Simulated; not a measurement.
# P2Pd2SrF, PBE: a self-consistent calculation at fixed positions

Program: an electronic-structure code (development build), plane waves with its own PAW datasets. The cell is a crystal's, with a point defect. It was generated, and needn't be a real material.

## Input

Lengths are in Å, energies in eV and positions fractional. Keys for the starting density, mixing and convergence are left out.

```yaml
crystal:
  lattice:
    - [-0.00335, 4.360816, 0.002269]
    - [4.366233, -0.00335, 0.002265]
    - [2.178846, 2.176133, -5.015858]
  atoms:
    - { symbol: P, position: [0.389627, 0.391154, 0.227639] }
    - { symbol: P, position: [0.616907, 0.610872, 0.773315] }
    - { symbol: Pd, position: [0.742985, 0.245798, 0.503676] }
    - { symbol: Pd, position: [0.254934, 0.749091, 0.496927] }
    - { symbol: Sr, position: [0.009762, 0.999891, 0.992656] }
    - { symbol: F, position: [0.086299, 0.403324, 0.161978] }
kpoints:
  mp_grid: { grid: [5, 5, 4], shift: [0.5, 0.5, 0.0] }
magnetization:
  spin_polarized: false
scf:
  occupations: { method: fermi_dirac, width: 0.0201 }
  lower_state_search: "off"
hamiltonian:
  pseudopotentials: { kind: paw }
  xc: pbe
total_charge: 1
basis:
  ecutwfc: 420
```

## Result

- Free energy: -19822.6954 eV per cell, -3303.7826 eV per atom (its zero depends on the PAW datasets)
- Energy extrapolated to zero smearing: -19822.6930 eV per cell
- Valence electrons: 62
- k-points at the start of the run: 51
- Spin: not polarised

Electrons near each atom are the smooth valence density's integral over a sphere (radii in Å: P 1.39, Pd 1.40, Sr 1.40, F 0.96). The spheres may overlap, only waves up to 11 Å⁻¹ are summed, and the values aren't ionic charges.

| Atom | Electrons |
|---|---|
| P 1 | 6.31 |
| P 2 | 4.52 |
| Pd 3 | 17.53 |
| Pd 4 | 17.20 |
| Sr 5 | 8.03 |
| F 6 | 7.04 |

Long-wave Fourier components of the smooth valence density, as its integral over the cell times exp(-iG·r), in electrons:

| h k l | d, Å | Re | Im |
|---|---|---|---|
| 0 0 1 | 5.018 | -19.0 | -4.81 |
| 0 1 0 | 4.005 | -2.63 | -3.27 |
| 0 1 1 | 4.002 | -3.01 | 2.62 |
| 1 0 0 | 4.001 | 5.89 | -3.32 |
| 1 0 1 | 3.998 | 2.48 | -5.87 |
| 1 -1 0 | 3.088 | -17.6 | 4.73 |
| 1 1 1 | 3.083 | -18.5 | 3.63 |
| 0 1 -1 | 2.657 | 4.75 | -5.03 |
| 1 0 -1 | 2.656 | 10.8 | 1.76 |
| 0 1 2 | 2.654 | 3.83 | 5.11 |
| 1 0 2 | 2.653 | 1.29 | -2.60 |
| 1 -1 -1 | 2.630 | 20.0 | 0.10 |
| 1 -1 1 | 2.630 | 27.7 | 3.81 |
| 1 1 0 | 2.629 | 20.1 | -0.07 |

This state isn't known to be the ground state.
